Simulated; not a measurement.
# Pb2V2O6, r2SCAN: a self-consistent calculation at fixed positions

Program: an electronic-structure code (development build), plane waves with its own PAW datasets. The cell matches entry 4004043 of the Crystallography Open Database, at 0.991 times its volume per atom.

## Input

Lengths are in Å, energies in eV and positions fractional. Keys for the starting density, mixing and convergence are left out.

```yaml
crystal:
  lattice:
    - [3.79622166, 3.79622166, 0.0]
    - [0.0, 3.79622166, 4.68463011]
    - [3.79622166, 0.0, 4.68463011]
  atoms:
    - { symbol: Pb, position: [0.0, 0.0, 0.0] }
    - { symbol: Pb, position: [0.5, 0.5, 0.5] }
    - { symbol: V, position: [0.2163, 0.2837, 0.2837] }
    - { symbol: V, position: [0.7163, 0.7837, 0.7837] }
    - { symbol: O, position: [0.3949, 0.1051, 0.1051] }
    - { symbol: O, position: [0.8949, 0.6051, 0.6051] }
    - { symbol: O, position: [0.40425, 0.59575, 0.09575] }
    - { symbol: O, position: [0.90425, 0.09575, 0.59575] }
    - { symbol: O, position: [0.40425, 0.09575, 0.59575] }
    - { symbol: O, position: [0.90425, 0.59575, 0.09575] }
kpoints:
  mp_grid: { grid: [4, 4, 4], shift: [0.0, 0.5, 0.5] }
magnetization:
  spin_polarized: true
scf:
  occupations: { method: fermi_dirac, width: 0.144 }
hamiltonian:
  pseudopotentials: { kind: paw }
  xc: r2scan
basis:
  ecutwfc: 500
```

## Result

- Free energy: -33092.9886 eV per cell, -3309.2989 eV per atom (its zero depends on the PAW datasets)
- Energy extrapolated to zero smearing: -33092.9710 eV per cell
- Valence electrons: 90
- k-points at the start of the run: 32 (the crystal's symmetry wasn't imposed)
- Spin: collinear
- Total spin moment of the cell: about 0.0 μB

Electrons near each atom are the smooth valence density's integral over a sphere (radii in Å: Pb 1.40, V 1.40, O 0.95). The spheres may overlap, only waves up to 11 Å⁻¹ are summed, and the values aren't ionic charges. The spin moments are the program's own, from other spheres that don't overlap.

| Atom | Electrons | Spin moment, μB |
|---|---|---|
| Pb 1 | 11.91 | 0.00 |
| Pb 2 | 11.91 | 0.00 |
| V 3 | 13.35 | -0.71 |
| V 4 | 13.35 | 0.71 |
| O 5 | 5.71 | 0.08 |
| O 6 | 5.71 | -0.08 |
| O 7 | 5.74 | 0.00 |
| O 8 | 5.74 | 0.00 |
| O 9 | 5.74 | 0.00 |
| O 10 | 5.74 | 0.00 |

Long-wave Fourier components of the smooth valence density, as its integral over the cell times exp(-iG·r), in electrons:

| h k l | d, Å | Re | Im |
|---|---|---|---|
| 0 1 1 | 4.685 | -3.38 | 18.1 |
| 1 0 1 | 3.796 | -10.5 | 0.00 |
| 1 1 0 | 3.796 | -10.5 | 0.00 |
| 1 0 -1 | 2.949 | 27.3 | -1.90 |
| 1 1 2 | 2.949 | 27.3 | 1.90 |
| 1 2 1 | 2.949 | 27.3 | 1.90 |
| 1 -1 0 | 2.949 | 27.3 | -1.90 |
| 2 1 1 | 2.684 | 19.8 | 0.00 |
| 0 1 -1 | 2.684 | 19.8 | 0.00 |
| 0 2 2 | 2.342 | 2.61 | -23.8 |
| 0 0 2 | 2.329 | 5.87 | -15.5 |
| 0 2 0 | 2.329 | 5.87 | -15.5 |
| 2 0 0 | 2.329 | 5.87 | 15.5 |
| 2 2 2 | 2.329 | 5.87 | -15.5 |

This state isn't known to be the ground state.
